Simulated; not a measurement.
# TiSbCo, PBE +U: a self-consistent calculation at fixed positions

Program: an electronic-structure code (development build), plane waves with its own PAW datasets. The cell is a known structure type with other elements put in, at an estimated volume. It was generated, and needn't be a real material.

## Input

Lengths are in Å, energies in eV and positions fractional. Keys for the starting density, mixing and convergence are left out.

```yaml
crystal:
  lattice:
    - [0.0, 2.942613, 2.942613]
    - [2.942613, 0.0, 2.942613]
    - [2.942613, 2.942613, 0.0]
  atoms:
    - { symbol: Ti, position: [0.25, 0.25, 0.25] }
    - { symbol: Sb, position: [0.5, 0.5, 0.5] }
    - { symbol: Co, position: [0.0, 0.0, 0.0] }
kpoints:
  mp_grid: { grid: [5, 5, 5], shift: [0.0, 0.0, 0.0] }
magnetization:
  spin_polarized: false
scf:
  occupations: { method: fermi_dirac }
  lower_state_search: "off"
hamiltonian:
  pseudopotentials: { kind: paw }
  xc: pbe
  hubbard:
    projectors: all-electron-ortho-atomic
    sites: [{ species: Ti, l: d, u_eff: 5.16 }]
basis:
  ecutwfc: 420
```

## Result

- Free energy: -14104.4848 eV per cell, -4701.4949 eV per atom (its zero depends on the PAW datasets)
- Energy extrapolated to zero smearing: -14104.4482 eV per cell
- Valence electrons: 44
- k-points at the start of the run: 10
- Spin: not polarised

Electrons near each atom are the smooth valence density's integral over a sphere (radii in Å: Ti 1.40, Sb 1.40, Co 1.39). The spheres may overlap, only waves up to 11 Å⁻¹ are summed, and the values aren't ionic charges.

| Atom | Electrons |
|---|---|
| Ti 1 | 11.47 |
| Sb 2 | 13.55 |
| Co 3 | 16.71 |

Eigenvalues of the Hubbard occupation matrices (for one spin):

- Ti 1 3d: 0.13 0.13 0.42 0.42 0.42

Long-wave Fourier components of the smooth valence density, as its integral over the cell times exp(-iG·r), in electrons:

| h k l | d, Å | Re | Im |
|---|---|---|---|
| 0 1 0 | 3.398 | 3.61 | -7.98 |
| 1 0 0 | 3.398 | 3.61 | -7.98 |
| 0 0 1 | 3.398 | 3.61 | -7.98 |
| 1 1 1 | 3.398 | 3.61 | 7.98 |
| 0 1 1 | 2.943 | 14.1 | 0.00 |
| 1 0 1 | 2.943 | 14.1 | 0.00 |
| 1 1 0 | 2.943 | 14.1 | 0.00 |
| 0 1 -1 | 2.081 | 21.1 | 0.00 |
| 1 0 -1 | 2.081 | 21.1 | 0.00 |
| 1 1 2 | 2.081 | 21.1 | 0.00 |
| 1 2 1 | 2.081 | 21.1 | 0.00 |
| 1 -1 0 | 2.081 | 21.1 | 0.00 |
| 2 1 1 | 2.081 | 21.1 | 0.00 |
| 0 2 1 | 1.774 | 3.56 | 3.99 |

This state isn't known to be the ground state.
